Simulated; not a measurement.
# H2Hf, a composed functional: a self-consistent calculation at fixed positions

Program: an electronic-structure code (development build), plane waves with its own PAW datasets. The cell matches entry 2310961 of the Crystallography Open Database, at 1.039 times its volume per atom.

## Input

Lengths are in Å, energies in eV and positions fractional. Keys for the starting density, mixing and convergence are left out.

```yaml
crystal:
  lattice:
    - [-1.761173, 1.761173, 2.208303]
    - [1.761173, -1.761173, 2.208303]
    - [1.761173, 1.761173, -2.208303]
  atoms:
    - { symbol: H, position: [0.75, 0.25, 0.5] }
    - { symbol: H, position: [0.25, 0.75, 0.5] }
    - { symbol: Hf, position: [0.0, 0.0, 0.0] }
kpoints:
  mp_grid: { grid: [6, 6, 7], shift: [0.5, 0.5, 0.0] }
magnetization:
  spin_polarized: false
scf:
  occupations: { method: cold, width: 0.2877 }
  lower_state_search: "off"
hamiltonian:
  pseudopotentials: { kind: paw }
  xc: { exchange: { b88: 0.38, rpw86: 0.62 }, correlation: lyp }
basis:
  ecutwfc: 420
```

## Result

- Free energy: -15800.4404 eV per cell, -5266.8135 eV per atom (its zero depends on the PAW datasets)
- Energy extrapolated to zero smearing: -15800.4412 eV per cell
- Valence electrons: 28
- k-points at the start of the run: 75
- Spin: not polarised

Electrons near each atom are the smooth valence density's integral over a sphere (radii in Å: H 0.66, Hf 1.40). The spheres may overlap, only waves up to 11 Å⁻¹ are summed, and the values aren't ionic charges.

| Atom | Electrons |
|---|---|
| H 1 | 0.76 |
| H 2 | 0.76 |
| Hf 3 | 24.07 |

Long-wave Fourier components of the smooth valence density, as its integral over the cell times exp(-iG·r), in electrons:

| h k l | d, Å | Re | Im |
|---|---|---|---|
| 0 1 0 | 2.754 | 16.3 | 0.00 |
| 0 1 -1 | 2.754 | 16.3 | 0.00 |
| 1 0 0 | 2.754 | 16.3 | 0.00 |
| 1 0 -1 | 2.754 | 16.3 | 0.00 |
| 0 0 1 | 2.491 | 13.9 | 0.00 |
| 1 -1 0 | 2.491 | 13.9 | 0.00 |
| 1 1 -1 | 2.208 | 12.4 | 0.00 |
| 1 -1 1 | 1.761 | 11.0 | 0.00 |
| 1 -1 -1 | 1.761 | 11.0 | 0.00 |
| 0 2 -1 | 1.652 | 10.1 | 0.00 |
| 1 1 0 | 1.652 | 10.1 | 0.00 |
| 1 1 -2 | 1.652 | 10.1 | 0.00 |
| 2 0 -1 | 1.652 | 10.1 | 0.00 |
| 0 1 1 | 1.484 | 7.65 | 0.00 |

This state isn't known to be the ground state.
